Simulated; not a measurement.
# YBa2Cu3O6, PBEsol with spin-orbit coupling: a self-consistent calculation at fixed positions

Program: an electronic-structure code (development build), plane waves with its own PAW datasets. The cell matches entry 1001421 of the Crystallography Open Database, at 1.018 times its volume per atom.

## Input

Lengths are in Å, energies in eV and positions fractional. Keys for the starting density, mixing and convergence are left out.

```yaml
crystal:
  lattice:
    - [3.887619, 0.0, 0.0]
    - [0.0, 3.887619, 0.0]
    - [0.0, 0.0, 11.92136]
  atoms:
    - { symbol: "Y", position: [0.5, 0.5, 0.5] }
    - { symbol: Ba, position: [0.5, 0.5, 0.1951] }
    - { symbol: Ba, position: [0.5, 0.5, 0.8049] }
    - { symbol: Cu, position: [0.0, 0.0, 0.0] }
    - { symbol: Cu, position: [0.0, 0.0, 0.3609] }
    - { symbol: Cu, position: [0.0, 0.0, 0.6391] }
    - { symbol: O, position: [0.5, 0.0, 0.3793] }
    - { symbol: O, position: [0.0, 0.5, 0.3793] }
    - { symbol: O, position: [0.5, 0.0, 0.6207] }
    - { symbol: O, position: [0.0, 0.5, 0.6207] }
    - { symbol: O, position: [0.0, 0.0, 0.1521] }
    - { symbol: O, position: [0.0, 0.0, 0.8479] }
kpoints:
  mp_grid: { grid: [5, 5, 2], shift: [0.0, 0.0, 0.0] }
magnetization:
  noncollinear: true
  spin_orbit: true
scf:
  occupations: { method: fermi_dirac }
hamiltonian:
  pseudopotentials: { kind: paw_fr }
  xc: pbesol
basis:
  ecutwfc: 420
```

## Result

- Free energy: -38670.9423 eV per cell, -3222.5785 eV per atom (its zero depends on the PAW datasets)
- Energy extrapolated to zero smearing: -38670.8983 eV per cell
- Valence electrons: 124
- k-points at the start of the run: 12
- Spin: spinor wavefunctions, with every site's spin moment under 0.01 μB

Electrons near each atom are the smooth valence density's integral over a sphere (radii in Å: Y 1.40, Ba 1.40, Cu 1.40, O 0.95). The spheres may overlap, only waves up to 11 Å⁻¹ are summed, and the values aren't ionic charges.

| Atom | Electrons |
|---|---|
| Y 1 | 8.91 |
| Ba 2 | 7.39 |
| Ba 3 | 7.39 |
| Cu 4 | 19.11 |
| Cu 5 | 19.09 |
| Cu 6 | 19.09 |
| O 7 | 5.66 |
| O 8 | 5.66 |
| O 9 | 5.66 |
| O 10 | 5.66 |
| O 11 | 5.59 |
| O 12 | 5.59 |

Long-wave Fourier components of the smooth valence density, as its integral over the cell times exp(-iG·r), in electrons:

| h k l | d, Å | Re | Im |
|---|---|---|---|
| 0 0 1 | 11.921 | -19.7 | 0.00 |
| 0 0 2 | 5.961 | 6.16 | 0.00 |
| 0 0 3 | 3.974 | 31.4 | 0.00 |
| 0 1 0 | 3.888 | 41.3 | 0.00 |
| 1 0 0 | 3.888 | 41.3 | 0.00 |
| 0 1 1 | 3.696 | 4.77 | 0.00 |
| 0 1 -1 | 3.696 | 4.77 | 0.00 |
| 1 0 1 | 3.696 | 4.77 | 0.00 |
| 1 0 -1 | 3.696 | 4.77 | 0.00 |
| 0 1 2 | 3.256 | 6.99 | 0.00 |
| 0 1 -2 | 3.256 | 6.99 | 0.00 |
| 1 0 2 | 3.256 | 6.99 | 0.00 |
| 1 0 -2 | 3.256 | 6.99 | 0.00 |
| 0 0 4 | 2.980 | -30.8 | 0.00 |

This state isn't known to be the ground state.
